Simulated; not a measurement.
# Hg2TmCl6, r2SCAN: a self-consistent calculation at fixed positions

Program: an electronic-structure code (development build), plane waves with its own PAW datasets. The cell is a known structure type with other elements put in, at an estimated volume. It was generated, and needn't be a real material.

## Input

Lengths are in Å, energies in eV and positions fractional. Keys for the starting density, mixing and convergence are left out.

```yaml
crystal:
  lattice:
    - [0.0, 4.71564212, 4.71564212]
    - [4.71564212, 0.0, 4.71564212]
    - [4.71564212, 4.71564212, 0.0]
  atoms:
    - { symbol: Hg, position: [0.25, 0.25, 0.25] }
    - { symbol: Hg, position: [0.75, 0.75, 0.75] }
    - { symbol: Tm, position: [0.0, 0.0, 0.0] }
    - { symbol: Cl, position: [0.76074, 0.23926, 0.23926] }
    - { symbol: Cl, position: [0.23926, 0.76074, 0.23926] }
    - { symbol: Cl, position: [0.23926, 0.76074, 0.76074] }
    - { symbol: Cl, position: [0.76074, 0.23926, 0.76074] }
    - { symbol: Cl, position: [0.23926, 0.23926, 0.76074] }
    - { symbol: Cl, position: [0.76074, 0.76074, 0.23926] }
kpoints:
  mp_grid: { grid: [4, 4, 4], shift: [0.0, 0.0, 0.0] }
magnetization:
  spin_polarized: false
scf:
  occupations: { method: fermi_dirac }
  lower_state_search: standard
hamiltonian:
  pseudopotentials: { kind: paw }
  xc: r2scan
basis:
  ecutwfc: 500
```

## Result

- Free energy: -47084.4229 eV per cell, -5231.6025 eV per atom (its zero depends on the PAW datasets)
- Energy extrapolated to zero smearing: -47084.2352 eV per cell
- Valence electrons: 105
- k-points at the start of the run: 8
- Spin: not polarised

Electrons near each atom are the smooth valence density's integral over a sphere (radii in Å: Hg 1.40, Tm 1.40, Cl 1.28). The spheres may overlap, only waves up to 11 Å⁻¹ are summed, and the values aren't ionic charges.

| Atom | Electrons |
|---|---|
| Hg 1 | 18.29 |
| Hg 2 | 18.29 |
| Tm 3 | 21.97 |
| Cl 4 | 6.30 |
| Cl 5 | 6.30 |
| Cl 6 | 6.30 |
| Cl 7 | 6.30 |
| Cl 8 | 6.30 |
| Cl 9 | 6.30 |

Long-wave Fourier components of the smooth valence density, as its integral over the cell times exp(-iG·r), in electrons:

| h k l | d, Å | Re | Im |
|---|---|---|---|
| 0 0 1 | 5.445 | 22.2 | 0.00 |
| 0 1 0 | 5.445 | 22.2 | 0.00 |
| 1 0 0 | 5.445 | 22.2 | 0.00 |
| 1 1 1 | 5.445 | 22.2 | 0.00 |
| 0 1 1 | 4.716 | -2.45 | 0.00 |
| 1 0 1 | 4.716 | -2.45 | 0.00 |
| 1 1 0 | 4.716 | -2.45 | 0.00 |
| 0 1 -1 | 3.334 | 35.8 | 0.00 |
| 1 0 -1 | 3.334 | 35.8 | 0.00 |
| 1 1 2 | 3.334 | 35.8 | 0.00 |
| 1 2 1 | 3.334 | 35.8 | 0.00 |
| 1 -1 0 | 3.334 | 35.8 | 0.00 |
| 2 1 1 | 3.334 | 35.8 | 0.00 |
| 1 1 -1 | 2.844 | 14.7 | 0.00 |

This state isn't known to be the ground state.
